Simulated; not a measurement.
# Li2O8P2Ni2, r2SCAN: a self-consistent calculation at fixed positions

Program: an electronic-structure code (development build), plane waves with its own PAW datasets. The cell is strained, with displaced atoms. It was generated, and needn't be a real material.

## Input

Lengths are in Å, energies in eV and positions fractional. Keys for the starting density, mixing and convergence are left out.

```yaml
crystal:
  lattice:
    - [2.665405, 4.119965, -0.013483]
    - [2.602221, -4.078309, -0.086751]
    - [0.114566, -0.05521, -6.228663]
  atoms:
    - { symbol: Li, position: [0.68156, 0.327722, 0.759067] }
    - { symbol: Li, position: [0.316809, 0.659615, 0.249012] }
    - { symbol: O, position: [0.249124, 0.756532, 0.949404] }
    - { symbol: O, position: [0.748987, 0.255202, 0.446881] }
    - { symbol: O, position: [0.753713, 0.254584, 0.03927] }
    - { symbol: O, position: [0.252148, 0.751872, 0.546343] }
    - { symbol: P, position: [0.347388, 0.649859, 0.745815] }
    - { symbol: P, position: [0.641465, 0.342636, 0.247694] }
    - { symbol: O, position: [0.691225, 0.745593, 0.75716] }
    - { symbol: O, position: [0.305228, 0.249595, 0.25483] }
    - { symbol: O, position: [0.756958, 0.692321, 0.254653] }
    - { symbol: O, position: [0.238465, 0.303786, 0.740081] }
    - { symbol: Ni, position: [0.995209, 0.994522, 0.997064] }
    - { symbol: Ni, position: [0.013312, 0.998711, 0.49618] }
kpoints:
  mp_grid: { grid: [4, 4, 3], shift: [0.5, 0.5, 0.0] }
magnetization:
  spin_polarized: false
scf:
  occupations: { method: fermi_dirac }
  lower_state_search: "off"
hamiltonian:
  pseudopotentials: { kind: paw }
  xc: r2scan
basis:
  ecutwfc: 500
```

## Result

- Free energy: -18173.3259 eV per cell, -1298.0947 eV per atom (its zero depends on the PAW datasets)
- Energy extrapolated to zero smearing: -18173.1596 eV per cell
- Valence electrons: 100
- k-points at the start of the run: 24
- Spin: not polarised

Electrons near each atom are the smooth valence density's integral over a sphere (radii in Å: Li 1.40, O 0.95, P 1.39, Ni 1.38). The spheres may overlap, only waves up to 11 Å⁻¹ are summed, and the values aren't ionic charges.

| Atom | Electrons |
|---|---|
| Li 1 | 3.53 |
| Li 2 | 3.44 |
| O 3 | 5.94 |
| O 4 | 6.00 |
| O 5 | 5.93 |
| O 6 | 6.02 |
| P 7 | 10.16 |
| P 8 | 10.24 |
| O 9 | 5.92 |
| O 10 | 5.97 |
| O 11 | 5.93 |
| O 12 | 5.95 |
| Ni 13 | 17.40 |
| Ni 14 | 17.43 |

Long-wave Fourier components of the smooth valence density, as its integral over the cell times exp(-iG·r), in electrons:

| h k l | d, Å | Re | Im |
|---|---|---|---|
| 0 0 1 | 6.225 | -0.22 | 0.05 |
| 1 0 0 | 4.462 | 22.6 | -0.94 |
| 0 1 0 | 4.397 | 21.6 | 0.45 |
| 1 -1 0 | 4.098 | 24.6 | -1.87 |
| 1 0 1 | 3.665 | 6.39 | 2.52 |
| 0 1 1 | 3.663 | -6.28 | 0.72 |
| 1 0 -1 | 3.590 | -5.90 | 2.46 |
| 0 1 -1 | 3.524 | 6.54 | 0.46 |
| 1 -1 -1 | 3.452 | 7.22 | 1.46 |
| 1 -1 1 | 3.395 | -7.93 | 0.71 |
| 0 0 2 | 3.112 | 17.5 | 2.52 |
| 1 1 0 | 2.632 | 31.7 | -0.84 |
| 0 1 2 | 2.591 | 30.7 | 1.69 |
| 1 0 2 | 2.579 | 28.5 | 0.27 |

This state isn't known to be the ground state.
